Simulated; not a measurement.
# SnPd2Tb, PBE +U: a self-consistent calculation at fixed positions

Program: an electronic-structure code (development build), plane waves with its own PAW datasets. The cell is strained, with displaced atoms. It was generated, and needn't be a real material.

## Input

Lengths are in Å, energies in eV and positions fractional. Keys for the starting density, mixing and convergence are left out.

```yaml
crystal:
  lattice:
    - [0.016046, 3.345696, 3.372129]
    - [3.382101, 0.028318, 3.359857]
    - [3.387399, 3.338722, 0.023021]
  atoms:
    - { symbol: Sn, position: [0.993592, 4.0e-06, 0.025844] }
    - { symbol: Pd, position: [0.244375, 0.245123, 0.254131] }
    - { symbol: Pd, position: [0.759862, 0.73063, 0.76768] }
    - { symbol: Tb, position: [0.492029, 0.49129, 0.509845] }
kpoints:
  mp_grid: { grid: [5, 5, 5], shift: [0.0, 0.0, 0.5] }
magnetization:
  spin_polarized: true
scf:
  occupations: { method: fermi_dirac }
hamiltonian:
  pseudopotentials: { kind: paw }
  xc: pbe
  hubbard:
    projectors: all-electron-ortho-atomic
    sites: [{ species: Pd, l: d, u_eff: 3.91 }]
basis:
  ecutwfc: 420
```

## Result

- Free energy: -29914.6570 eV per cell, -7478.6643 eV per atom (its zero depends on the PAW datasets)
- Energy extrapolated to zero smearing: -29914.5370 eV per cell
- Valence electrons: 69
- k-points at the start of the run: 63
- Spin: collinear
- Total spin moment of the cell: about 6.0 μB

Electrons near each atom are the smooth valence density's integral over a sphere (radii in Å: Sn 1.40, Pd 1.40, Tb 1.40). The spheres may overlap, only waves up to 11 Å⁻¹ are summed, and the values aren't ionic charges. The spin moments are the program's own, from other spheres that don't overlap.

| Atom | Electrons | Spin moment, μB |
|---|---|---|
| Sn 1 | 12.31 | 0.00 |
| Pd 2 | 17.45 | 0.02 |
| Pd 3 | 17.46 | 0.02 |
| Tb 4 | 16.83 | 5.87 |

Long-wave Fourier components of the smooth valence density, as its integral over the cell times exp(-iG·r), in electrons:

| h k l | d, Å | Re | Im |
|---|---|---|---|
| 1 1 1 | 3.898 | -5.14 | -1.79 |
| 1 0 0 | 3.873 | -2.43 | -0.31 |
| 0 0 1 | 3.862 | -2.72 | -0.83 |
| 0 1 0 | 3.854 | -5.02 | -0.84 |
| 0 1 1 | 3.377 | -4.18 | -1.74 |
| 1 1 0 | 3.354 | -4.08 | 0.07 |
| 1 0 1 | 3.328 | -3.93 | 0.84 |
| 1 2 1 | 2.384 | 34.4 | 1.46 |
| 1 1 2 | 2.378 | 34.1 | -3.36 |
| 1 0 -1 | 2.376 | 34.2 | 3.36 |
| 2 1 1 | 2.375 | 34.3 | -0.01 |
| 1 -1 0 | 2.363 | 34.0 | -1.45 |
| 0 1 -1 | 2.350 | 33.6 | 4.75 |
| 1 2 2 | 2.040 | -2.04 | -1.78 |

This state isn't known to be the ground state. An open f shell has many self-consistent states, and a run often ends in a higher one.
